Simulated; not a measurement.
# O8Tl2Ce6, PBE: a self-consistent calculation at fixed positions

Program: an electronic-structure code (development build), plane waves with its own PAW datasets. The cell is a known structure type with other elements put in, then strained and with its atoms displaced. It was generated, and needn't be a real material.

## Input

Lengths are in Å, energies in eV and positions fractional. Keys for the starting density, mixing and convergence are left out.

```yaml
crystal:
  lattice:
    - [6.050541, -0.062325, -0.077201]
    - [-0.071083, 7.171585, -0.105491]
    - [-2.045555, -0.063534, 5.830393]
  atoms:
    - { symbol: O, position: [0.21762, 0.105072, 0.008421] }
    - { symbol: O, position: [0.811853, 0.106308, 0.48831] }
    - { symbol: O, position: [0.777881, 0.949451, 0.991186] }
    - { symbol: O, position: [0.179829, 0.879863, 0.501103] }
    - { symbol: Tl, position: [0.973676, 0.153021, 0.224954] }
    - { symbol: Tl, position: [0.008154, 0.85603, 0.782101] }
    - { symbol: O, position: [0.223366, 0.321392, 0.463535] }
    - { symbol: O, position: [0.762132, 0.362614, 0.997858] }
    - { symbol: O, position: [0.733318, 0.654518, 0.514997] }
    - { symbol: O, position: [0.265678, 0.638435, 0.989368] }
    - { symbol: Ce, position: [0.009753, 0.618712, 0.262156] }
    - { symbol: Ce, position: [0.988628, 0.35539, 0.744568] }
    - { symbol: Ce, position: [0.482616, 0.906421, 0.239584] }
    - { symbol: Ce, position: [0.488367, 0.125869, 0.739588] }
    - { symbol: Ce, position: [0.526546, 0.40522, 0.231136] }
    - { symbol: Ce, position: [0.515272, 0.609728, 0.777265] }
kpoints:
  mp_grid: { grid: [3, 3, 3], shift: [0.5, 0.0, 0.0] }
magnetization:
  spin_polarized: false
scf:
  occupations: { method: fermi_dirac }
  lower_state_search: "off"
hamiltonian:
  pseudopotentials: { kind: paw }
  xc: pbe
basis:
  ecutwfc: 420
```

## Result

- Free energy: -66890.1191 eV per cell, -4180.6324 eV per atom (its zero depends on the PAW datasets)
- Energy extrapolated to zero smearing: -66889.5861 eV per cell
- Valence electrons: 146
- k-points at the start of the run: 14
- Spin: not polarised

Electrons near each atom are the smooth valence density's integral over a sphere (radii in Å: O 0.95, Tl 1.40, Ce 1.40). The spheres may overlap, only waves up to 11 Å⁻¹ are summed, and the values aren't ionic charges.

| Atom | Electrons |
|---|---|
| O 1 | 5.65 |
| O 2 | 5.64 |
| O 3 | 5.67 |
| O 4 | 5.59 |
| Tl 5 | 11.68 |
| Tl 6 | 11.48 |
| O 7 | 5.66 |
| O 8 | 5.73 |
| O 9 | 5.62 |
| O 10 | 5.67 |
| Ce 11 | 9.47 |
| Ce 12 | 9.48 |
| Ce 13 | 9.45 |
| Ce 14 | 9.49 |
| Ce 15 | 9.54 |
| Ce 16 | 9.52 |

Long-wave Fourier components of the smooth valence density, as its integral over the cell times exp(-iG·r), in electrons:

| h k l | d, Å | Re | Im |
|---|---|---|---|
| 0 1 0 | 7.168 | 4.96 | -3.99 |
| 0 0 1 | 5.802 | 5.58 | -0.70 |
| 1 0 0 | 5.682 | 10.2 | 2.25 |
| 1 0 -1 | 5.010 | -2.27 | 0.56 |
| 0 1 -1 | 4.576 | 5.99 | -1.15 |
| 1 -1 0 | 4.517 | 3.31 | 0.71 |
| 0 1 1 | 4.446 | -5.13 | -0.04 |
| 1 1 0 | 4.391 | 9.71 | -3.97 |
| 1 -1 -1 | 4.106 | -9.51 | -1.61 |
| 1 1 -1 | 4.106 | 12.0 | 0.11 |
| 0 2 0 | 3.584 | 0.12 | -3.05 |
| 1 0 1 | 3.502 | -2.34 | -0.21 |
| 1 -1 1 | 3.192 | 2.68 | 4.25 |
| 1 1 1 | 3.103 | 3.19 | 0.55 |

This state isn't known to be the ground state.
